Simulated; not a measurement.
# Zr4S4, BLYP: a self-consistent calculation at fixed positions

Program: an electronic-structure code (development build), plane waves with its own PAW datasets. The cell is a known structure type with other elements put in, then strained and with its atoms displaced. It was generated, and needn't be a real material.

## Input

Lengths are in Å, energies in eV and positions fractional. Keys for the starting density, mixing and convergence are left out.

```yaml
crystal:
  lattice:
    - [-3.636733, 3.508469, 3.163496]
    - [3.599498, -3.507727, 3.119804]
    - [3.563718, 3.434712, -3.162642]
  atoms:
    - { symbol: Zr, position: [0.261052, 0.268289, 0.969263] }
    - { symbol: Zr, position: [0.761266, 0.755044, 0.032963] }
    - { symbol: Zr, position: [0.773701, 0.24247, 0.500053] }
    - { symbol: Zr, position: [0.279659, 0.768899, 0.502239] }
    - { symbol: S, position: [0.700754, 0.200616, 0.892142] }
    - { symbol: S, position: [0.195353, 0.327923, 0.505468] }
    - { symbol: S, position: [0.322224, 0.832356, 0.152879] }
    - { symbol: S, position: [0.835323, 0.700015, 0.535774] }
kpoints:
  mp_grid: { grid: [4, 4, 4], shift: [0.5, 0.5, 0.0] }
magnetization:
  spin_polarized: false
scf:
  occupations: { method: fermi_dirac }
  lower_state_search: "off"
hamiltonian:
  pseudopotentials: { kind: paw }
  xc: blyp
total_charge: 2
basis:
  ecutwfc: 420
```

## Result

- Free energy: -20445.7084 eV per cell, -2555.7136 eV per atom (its zero depends on the PAW datasets)
- Energy extrapolated to zero smearing: -20445.6153 eV per cell
- Valence electrons: 70
- k-points at the start of the run: 32
- Spin: not polarised

Electrons near each atom are the smooth valence density's integral over a sphere (radii in Å: Zr 1.40, S 1.32). The spheres may overlap, only waves up to 11 Å⁻¹ are summed, and the values aren't ionic charges.

| Atom | Electrons |
|---|---|
| Zr 1 | 9.76 |
| Zr 2 | 9.74 |
| Zr 3 | 10.27 |
| Zr 4 | 10.30 |
| S 5 | 5.42 |
| S 6 | 5.53 |
| S 7 | 5.60 |
| S 8 | 5.36 |

Long-wave Fourier components of the smooth valence density, as its integral over the cell times exp(-iG·r), in electrons:

| h k l | d, Å | Re | Im |
|---|---|---|---|
| 1 -1 0 | 5.037 | -2.97 | 2.11 |
| 0 0 1 | 4.934 | -3.27 | 0.32 |
| 1 0 -1 | 4.751 | -2.54 | 0.35 |
| 0 1 0 | 4.695 | 0.82 | -0.08 |
| 1 0 0 | 4.659 | 0.14 | -0.08 |
| 0 1 -1 | 4.658 | -4.79 | 0.39 |
| 1 -1 -1 | 3.581 | 18.7 | -3.03 |
| 1 -1 1 | 3.471 | 18.6 | -0.90 |
| 1 1 -1 | 3.142 | -12.5 | 3.56 |
| 2 -1 -1 | 2.871 | -8.15 | -0.42 |
| 1 -2 0 | 2.846 | -9.48 | -0.52 |
| 1 0 -2 | 2.832 | 1.33 | 1.43 |
| 2 -1 0 | 2.821 | 6.28 | -0.34 |
| 1 -2 1 | 2.809 | 4.95 | -0.60 |

This state isn't known to be the ground state.
